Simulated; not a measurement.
# S6P2Ag2, a composed functional: a self-consistent calculation at fixed positions

Program: an electronic-structure code (development build), plane waves with its own PAW datasets. The cell is strained, with displaced atoms. It was generated, and needn't be a real material.

## Input

Lengths are in Å, energies in eV and positions fractional. Keys for the starting density, mixing and convergence are left out.

```yaml
crystal:
  lattice:
    - [5.607951, 3.482385, -0.010367]
    - [5.623274, -3.506931, -0.012702]
    - [1.59149, -3.499893, -5.482409]
  atoms:
    - { symbol: S, position: [0.191711, 0.113762, 0.046958] }
    - { symbol: S, position: [0.784877, 0.861675, 0.975483] }
    - { symbol: P, position: [0.36418, 0.937419, 0.426486] }
    - { symbol: P, position: [0.652266, 0.068849, 0.58927] }
    - { symbol: S, position: [0.286878, 0.20672, 0.509481] }
    - { symbol: S, position: [0.69008, 0.778156, 0.489689] }
    - { symbol: S, position: [0.2642, 0.684265, 0.62339] }
    - { symbol: S, position: [0.710126, 0.342303, 0.365114] }
    - { symbol: Ag, position: [0.242685, 0.738348, 0.001985] }
    - { symbol: Ag, position: [0.730914, 0.272102, 0.013887] }
kpoints:
  mp_grid: { grid: [2, 2, 2], shift: [0, 0, 0] }
magnetization:
  spin_polarized: false
scf:
  occupations: { method: fermi_dirac }
hamiltonian:
  pseudopotentials: { kind: paw }
  xc: { exchange: pbe, correlation: pbe, exx: { coeff: 0.2 } }
basis:
  ecutwfc: 420
```

## Result

The hybrid ran on the mesh above. Its free energy and density were then corrected to a 3×4×4 mesh, by adding the change that a PBE run showed between the two meshes.

- Free energy: -22113.6716 eV per cell, -2211.3672 eV per atom (its zero depends on the PAW datasets)
- Valence electrons: 84
- k-points at the start of the run: 8
- Spin: not polarised

Electrons near each atom are the smooth valence density's integral over a sphere (radii in Å: S 1.32, P 1.39, Ag 1.40). The spheres may overlap, only waves up to 11 Å⁻¹ are summed, and the values aren't ionic charges.

| Atom | Electrons |
|---|---|
| S 1 | 5.35 |
| S 2 | 5.30 |
| P 3 | 6.08 |
| P 4 | 5.37 |
| S 5 | 5.66 |
| S 6 | 5.75 |
| S 7 | 5.48 |
| S 8 | 5.52 |
| Ag 9 | 17.94 |
| Ag 10 | 17.91 |

Long-wave Fourier components of the smooth valence density, as the integral over the cell of the density times exp(-iG·r), in electrons:

| h k l | d, Å | Re | Im |
|---|---|---|---|
| 0 1 1 | 5.543 | -8.45 | 0.68 |
| 1 0 0 | 5.522 | -7.26 | -0.14 |
| 0 0 1 | 5.478 | 20.6 | -2.22 |
| 1 1 0 | 5.392 | 26.6 | -0.04 |
| 0 1 0 | 4.877 | 6.51 | 0.94 |
| 1 0 -1 | 4.867 | 4.79 | 0.24 |
| 1 1 1 | 4.527 | 24.7 | 0.49 |
| 1 -1 -1 | 3.495 | -15.8 | -3.37 |
| 1 1 -1 | 3.397 | 31.7 | 3.16 |
| 0 1 2 | 3.339 | 3.86 | 0.45 |
| 1 0 1 | 3.333 | 8.27 | 0.66 |
| 1 2 1 | 3.303 | -13.5 | -0.28 |
| 2 1 0 | 3.291 | -4.02 | -0.36 |
| 1 -1 -2 | 2.947 | -20.0 | -4.92 |

This state isn't known to be the ground state.
